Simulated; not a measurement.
# Pt4C3, r2SCAN: a self-consistent calculation at fixed positions

Program: an electronic-structure code (development build), plane waves with its own PAW datasets. The cell is a crystal's, with a point defect. It was generated, and needn't be a real material.

## Input

Lengths are in Å, energies in eV and positions fractional. Keys for the starting density, mixing and convergence are left out.

```yaml
crystal:
  lattice:
    - [5.348218, -0.007309, 0.012851]
    - [-0.006882, 5.006384, -0.010505]
    - [0.007812, -0.006782, 3.23147]
  atoms:
    - { symbol: Pt, position: [0.17205, 0.033774, 0.287631] }
    - { symbol: Pt, position: [0.797441, 0.001261, 0.741949] }
    - { symbol: Pt, position: [0.745165, 0.501071, 0.683894] }
    - { symbol: Pt, position: [0.286288, 0.479741, 0.276697] }
    - { symbol: C, position: [0.550977, 0.254014, 0.221646] }
    - { symbol: C, position: [0.074005, 0.305278, 0.772582] }
    - { symbol: C, position: [0.935225, 0.666447, 0.263342] }
kpoints:
  mp_grid: { grid: [4, 4, 6], shift: [0.5, 0.5, 0.0] }
magnetization:
  spin_polarized: false
scf:
  occupations: { method: gaussian, width: 0.0964 }
  lower_state_search: "off"
hamiltonian:
  pseudopotentials: { kind: paw }
  xc: r2scan
basis:
  ecutwfc: 500
```

## Result

- Free energy: -50891.3472 eV per cell, -7270.1925 eV per atom (its zero depends on the PAW datasets)
- Energy extrapolated to zero smearing: -50891.3368 eV per cell
- Valence electrons: 84
- k-points at the start of the run: 48
- Spin: not polarised

Electrons near each atom are the smooth valence density's integral over a sphere (radii in Å: Pt 1.40, C 1.06). The spheres may overlap, only waves up to 11 Å⁻¹ are summed, and the values aren't ionic charges.

| Atom | Electrons |
|---|---|
| Pt 1 | 17.50 |
| Pt 2 | 17.33 |
| Pt 3 | 17.70 |
| Pt 4 | 17.83 |
| C 5 | 3.91 |
| C 6 | 3.93 |
| C 7 | 3.92 |

Long-wave Fourier components of the smooth valence density, as its integral over the cell times exp(-iG·r), in electrons:

| h k l | d, Å | Re | Im |
|---|---|---|---|
| 1 0 0 | 5.348 | 10.5 | 2.37 |
| 0 1 0 | 5.006 | -2.89 | -8.44 |
| 1 -1 0 | 3.660 | 15.8 | -0.87 |
| 1 1 0 | 3.650 | 5.56 | 2.13 |
| 0 0 1 | 3.231 | -9.31 | -2.96 |
| 1 0 1 | 2.772 | -35.5 | 1.28 |
| 1 0 -1 | 2.760 | 33.3 | -3.08 |
| 0 1 -1 | 2.720 | 4.47 | -1.59 |
| 0 1 1 | 2.710 | 1.16 | 1.40 |
| 2 0 0 | 2.674 | -27.4 | -0.19 |
| 0 2 0 | 2.503 | 30.6 | -2.07 |
| 1 -1 1 | 2.430 | -5.89 | -1.42 |
| 1 1 1 | 2.420 | 2.89 | 2.90 |
| 1 1 -1 | 2.419 | -4.58 | 4.34 |

This state isn't known to be the ground state.
